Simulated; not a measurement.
# Be18O17, PBE: a self-consistent calculation at fixed positions

Program: an electronic-structure code (development build), plane waves with its own PAW datasets. The cell is a crystal's, with a point defect. It was generated, and needn't be a real material.

## Input

Lengths are in Å, energies in eV and positions fractional. Keys for the starting density, mixing and convergence are left out.

```yaml
crystal:
  lattice:
    - [8.0357223, 0.0, 0.0]
    - [-4.01786115, 6.95913965, 0.0]
    - [0.0, 0.0, 4.32589717]
  atoms:
    - { symbol: Be, position: [0.111111111, 0.888888889, 0.0] }
    - { symbol: Be, position: [0.111111111, 0.222222222, 0.0] }
    - { symbol: Be, position: [0.111111111, 0.555555556, 0.0], spin: 0.25 }
    - { symbol: Be, position: [0.444444444, 0.888888889, 0.0] }
    - { symbol: Be, position: [0.444444444, 0.222222222, 0.0] }
    - { symbol: Be, position: [0.444444444, 0.555555556, 0.0] }
    - { symbol: Be, position: [0.777777778, 0.888888889, 0.0] }
    - { symbol: Be, position: [0.777777778, 0.222222222, 0.0], spin: 0.25 }
    - { symbol: Be, position: [0.777777778, 0.555555556, 0.0], spin: 0.25 }
    - { symbol: Be, position: [0.222222222, 0.777777778, 0.5] }
    - { symbol: Be, position: [0.222222222, 0.111111111, 0.5] }
    - { symbol: Be, position: [0.222222222, 0.444444444, 0.5] }
    - { symbol: Be, position: [0.555555556, 0.777777778, 0.5] }
    - { symbol: Be, position: [0.555555556, 0.111111111, 0.5] }
    - { symbol: Be, position: [0.555555556, 0.444444444, 0.5] }
    - { symbol: Be, position: [0.888888889, 0.777777778, 0.5] }
    - { symbol: Be, position: [0.888888889, 0.111111111, 0.5] }
    - { symbol: Be, position: [0.888888889, 0.444444444, 0.5], spin: 0.25 }
    - { symbol: O, position: [0.111111111, 0.888888889, 0.379] }
    - { symbol: O, position: [0.111111111, 0.222222222, 0.379] }
    - { symbol: O, position: [0.111111111, 0.555555556, 0.379] }
    - { symbol: O, position: [0.444444444, 0.888888889, 0.379] }
    - { symbol: O, position: [0.444444444, 0.222222222, 0.379] }
    - { symbol: O, position: [0.444444444, 0.555555556, 0.379] }
    - { symbol: O, position: [0.777777778, 0.888888889, 0.379] }
    - { symbol: O, position: [0.777777778, 0.222222222, 0.379] }
    - { symbol: O, position: [0.777777778, 0.555555556, 0.379] }
    - { symbol: O, position: [0.222222222, 0.777777778, 0.879] }
    - { symbol: O, position: [0.222222222, 0.111111111, 0.879] }
    - { symbol: O, position: [0.222222222, 0.444444444, 0.879] }
    - { symbol: O, position: [0.555555556, 0.777777778, 0.879] }
    - { symbol: O, position: [0.555555556, 0.111111111, 0.879] }
    - { symbol: O, position: [0.555555556, 0.444444444, 0.879] }
    - { symbol: O, position: [0.888888889, 0.777777778, 0.879] }
    - { symbol: O, position: [0.888888889, 0.111111111, 0.879] }
kpoints:
  mp_grid: { grid: [3, 3, 4], shift: [0.0, 0.0, 0.5] }
magnetization:
  spin_polarized: true
scf:
  occupations: { method: gaussian, width: 0.051 }
hamiltonian:
  pseudopotentials: { kind: paw }
  xc: pbe
basis:
  ecutwfc: 420
total_charge: 1
```

## Result

- Free energy: -11373.3361 eV per cell, -324.9525 eV per atom (its zero depends on the PAW datasets)
- Energy extrapolated to zero smearing: -11373.3361 eV per cell
- Valence electrons: 137
- k-points at the start of the run: 8
- Spin: collinear
- Total spin moment of the cell: about 1.0 μB

Electrons near each atom are the smooth valence density's integral over a sphere (radii in Å: Be 1.31, O 0.95). The spheres may overlap, only waves up to 11 Å⁻¹ are summed, and the values aren't ionic charges. The spin moments are the program's own, from other spheres that don't overlap.

| Atom | Electrons | Spin moment, μB |
|---|---|---|
| Be 1 | 4.61 | 0.00 |
| Be 2 | 4.61 | 0.00 |
| Be 3 | 3.76 | 0.03 |
| Be 4 | 4.58 | 0.00 |
| Be 5 | 4.61 | 0.00 |
| Be 6 | 4.58 | 0.00 |
| Be 7 | 4.58 | 0.00 |
| Be 8 | 3.76 | 0.03 |
| Be 9 | 3.76 | 0.03 |
| Be 10 | 4.60 | 0.00 |
| Be 11 | 4.60 | 0.00 |
| Be 12 | 4.60 | 0.00 |
| Be 13 | 4.61 | 0.00 |
| Be 14 | 4.60 | 0.00 |
| Be 15 | 4.60 | 0.00 |
| Be 16 | 4.60 | 0.00 |
| Be 17 | 4.60 | 0.00 |
| Be 18 | 3.79 | 0.03 |
| O 19 | 5.95 | 0.00 |
| O 20 | 5.95 | 0.00 |
| O 21 | 5.93 | 0.03 |
| O 22 | 5.95 | 0.00 |
| O 23 | 5.95 | 0.00 |
| O 24 | 5.95 | 0.00 |
| O 25 | 5.95 | 0.00 |
| O 26 | 5.93 | 0.03 |
| O 27 | 5.93 | 0.03 |
| O 28 | 5.94 | 0.02 |
| O 29 | 5.95 | 0.00 |
| O 30 | 5.94 | 0.02 |
| O 31 | 5.95 | 0.00 |
| O 32 | 5.94 | 0.02 |
| O 33 | 5.94 | 0.02 |
| O 34 | 5.94 | 0.02 |
| O 35 | 5.94 | 0.02 |

Long-wave Fourier components of the smooth valence density, as its integral over the cell times exp(-iG·r), in electrons:

| h k l | d, Å | Re | Im |
|---|---|---|---|
| 0 1 0 | 6.959 | 5.56 | 2.00 |
| 1 0 0 | 6.959 | -4.51 | -3.81 |
| 1 -1 0 | 6.959 | 5.56 | 2.00 |
| 0 0 1 | 4.326 | -3.95 | -3.74 |
| 1 1 0 | 4.018 | 2.61 | 4.52 |
| 1 -2 0 | 4.018 | -5.22 | 0.00 |
| 2 -1 0 | 4.018 | 2.61 | 4.52 |
| 0 1 1 | 3.674 | 2.24 | 4.52 |
| 0 1 -1 | 3.674 | 4.64 | -2.00 |
| 1 0 1 | 3.674 | -0.59 | -5.02 |
| 1 0 -1 | 3.674 | -5.04 | 0.32 |
| 1 -1 1 | 3.674 | 2.24 | 4.52 |
| 1 -1 -1 | 3.674 | 4.64 | -2.00 |
| 0 2 0 | 3.480 | -3.92 | -3.13 |

This state isn't known to be the ground state.
